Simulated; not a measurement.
# Co4Sc2Sn2, PBE: a self-consistent calculation at fixed positions

Program: an electronic-structure code (development build), plane waves with its own PAW datasets. The cell is strained, with displaced atoms. It was generated, and needn't be a real material.

## Input

Lengths are in Å, energies in eV and positions fractional. Keys for the starting density, mixing and convergence are left out.

```yaml
crystal:
  lattice:
    - [-3.31107, 6.493182, 3.017822]
    - [3.148059, -0.1442, 3.14321]
    - [2.976116, 3.065242, 0.027743]
  atoms:
    - { symbol: Co, position: [0.140747, 0.382746, 0.262824] }
    - { symbol: Co, position: [0.632049, 0.879361, 0.234561] }
    - { symbol: Co, position: [0.37892, 0.130527, 0.716767] }
    - { symbol: Co, position: [0.850013, 0.637259, 0.738621] }
    - { symbol: Sc, position: [0.28447, 0.782308, 0.460049] }
    - { symbol: Sc, position: [0.758068, 0.237829, 0.526225] }
    - { symbol: Sn, position: [0.980626, 0.019553, 0.048009] }
    - { symbol: Sn, position: [0.49631, 0.528277, 0.008343] }
kpoints:
  mp_grid: { grid: [3, 5, 5], shift: [0.5, 0.5, 0.5] }
magnetization:
  spin_polarized: false
scf:
  occupations: { method: fermi_dirac }
  lower_state_search: "off"
hamiltonian:
  pseudopotentials: { kind: paw }
  xc: pbe
basis:
  ecutwfc: 420
```

## Result

- Free energy: -36826.2892 eV per cell, -4603.2862 eV per atom (its zero depends on the PAW datasets)
- Energy extrapolated to zero smearing: -36826.1556 eV per cell
- Valence electrons: 118
- k-points at the start of the run: 38
- Spin: not polarised

Electrons near each atom are the smooth valence density's integral over a sphere (radii in Å: Co 1.39, Sc 1.40, Sn 1.40). The spheres may overlap, only waves up to 11 Å⁻¹ are summed, and the values aren't ionic charges.

| Atom | Electrons |
|---|---|
| Co 1 | 16.63 |
| Co 2 | 16.83 |
| Co 3 | 16.75 |
| Co 4 | 16.78 |
| Sc 5 | 9.87 |
| Sc 6 | 9.88 |
| Sn 7 | 12.48 |
| Sn 8 | 12.62 |

Long-wave Fourier components of the smooth valence density, as the integral over the cell of the density times exp(-iG·r), in electrons:

| h k l | d, Å | Re | Im |
|---|---|---|---|
| 1 0 0 | 7.316 | -4.57 | 2.81 |
| 0 1 0 | 3.811 | 2.46 | 1.01 |
| 1 -1 0 | 3.758 | 8.19 | 5.71 |
| 1 0 1 | 3.737 | -4.52 | 0.63 |
| 0 1 1 | 3.689 | 0.53 | 1.74 |
| 2 0 0 | 3.658 | -2.94 | 6.25 |
| 1 1 1 | 3.538 | 10.5 | -2.50 |
| 0 0 1 | 3.494 | 0.37 | -4.05 |
| 2 0 1 | 3.184 | -20.3 | -7.11 |
| 1 1 0 | 3.097 | -22.0 | -1.25 |
| 1 -1 -1 | 3.094 | -22.8 | 6.58 |
| 2 -1 0 | 3.014 | 3.58 | 4.40 |
| 2 1 1 | 2.844 | 4.54 | -1.54 |
| 1 0 -1 | 2.778 | 4.68 | 5.59 |

This state isn't known to be the ground state. Spin polarisation was switched off, and a magnetic state may lie much lower.
